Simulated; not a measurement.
# NdAs, PBE: a self-consistent calculation at fixed positions

Program: an electronic-structure code (development build), plane waves with its own PAW datasets. The cell is a known structure type with other elements put in, then strained and with its atoms displaced. It was generated, and needn't be a real material.

## Input

Lengths are in Å, energies in eV and positions fractional. Keys for the starting density, mixing and convergence are left out.

```yaml
crystal:
  lattice:
    - [0.006144, 3.120363, 3.071864]
    - [3.102448, -0.014132, 3.09214]
    - [3.116775, 3.154965, -0.028459]
  atoms:
    - { symbol: Nd, position: [0.015032, 0.000207, 0.998665] }
    - { symbol: As, position: [0.481665, 0.518715, 0.506361] }
kpoints:
  mp_grid: { grid: [5, 5, 5], shift: [0.5, 0.5, 0.5] }
magnetization:
  spin_polarized: false
scf:
  occupations: { method: fermi_dirac }
  lower_state_search: "off"
hamiltonian:
  pseudopotentials: { kind: paw }
  xc: pbe
basis:
  ecutwfc: 420
```

## Result

- Free energy: -12188.2354 eV per cell, -6094.1177 eV per atom (its zero depends on the PAW datasets)
- Energy extrapolated to zero smearing: -12187.9025 eV per cell
- Valence electrons: 29
- k-points at the start of the run: 63
- Spin: not polarised

Electrons near each atom are the smooth valence density's integral over a sphere (radii in Å: Nd 1.40, As 1.40). The spheres may overlap, only waves up to 11 Å⁻¹ are summed, and the values aren't ionic charges.

| Atom | Electrons |
|---|---|
| Nd 1 | 11.42 |
| As 2 | 14.07 |

Long-wave Fourier components of the smooth valence density, as its integral over the cell times exp(-iG·r), in electrons:

| h k l | d, Å | Re | Im |
|---|---|---|---|
| 0 0 1 | 3.627 | -3.32 | 0.52 |
| 0 1 0 | 3.605 | -3.25 | 1.32 |
| 1 1 1 | 3.583 | -3.36 | -0.22 |
| 1 0 0 | 3.574 | -3.30 | -2.05 |
| 1 0 1 | 3.144 | 17.2 | 0.20 |
| 0 1 1 | 3.107 | 17.0 | -1.58 |
| 1 1 0 | 3.096 | 17.0 | -0.67 |
| 0 1 -1 | 2.224 | 11.9 | -0.65 |
| 1 1 2 | 2.217 | 11.9 | -0.97 |
| 1 -1 0 | 2.203 | 11.6 | 1.43 |
| 1 0 -1 | 2.196 | 11.6 | 0.79 |
| 1 2 1 | 2.190 | 11.6 | -1.58 |
| 2 1 1 | 2.189 | 11.6 | -0.15 |
| 1 0 2 | 1.903 | -3.88 | -0.44 |

This state isn't known to be the ground state.
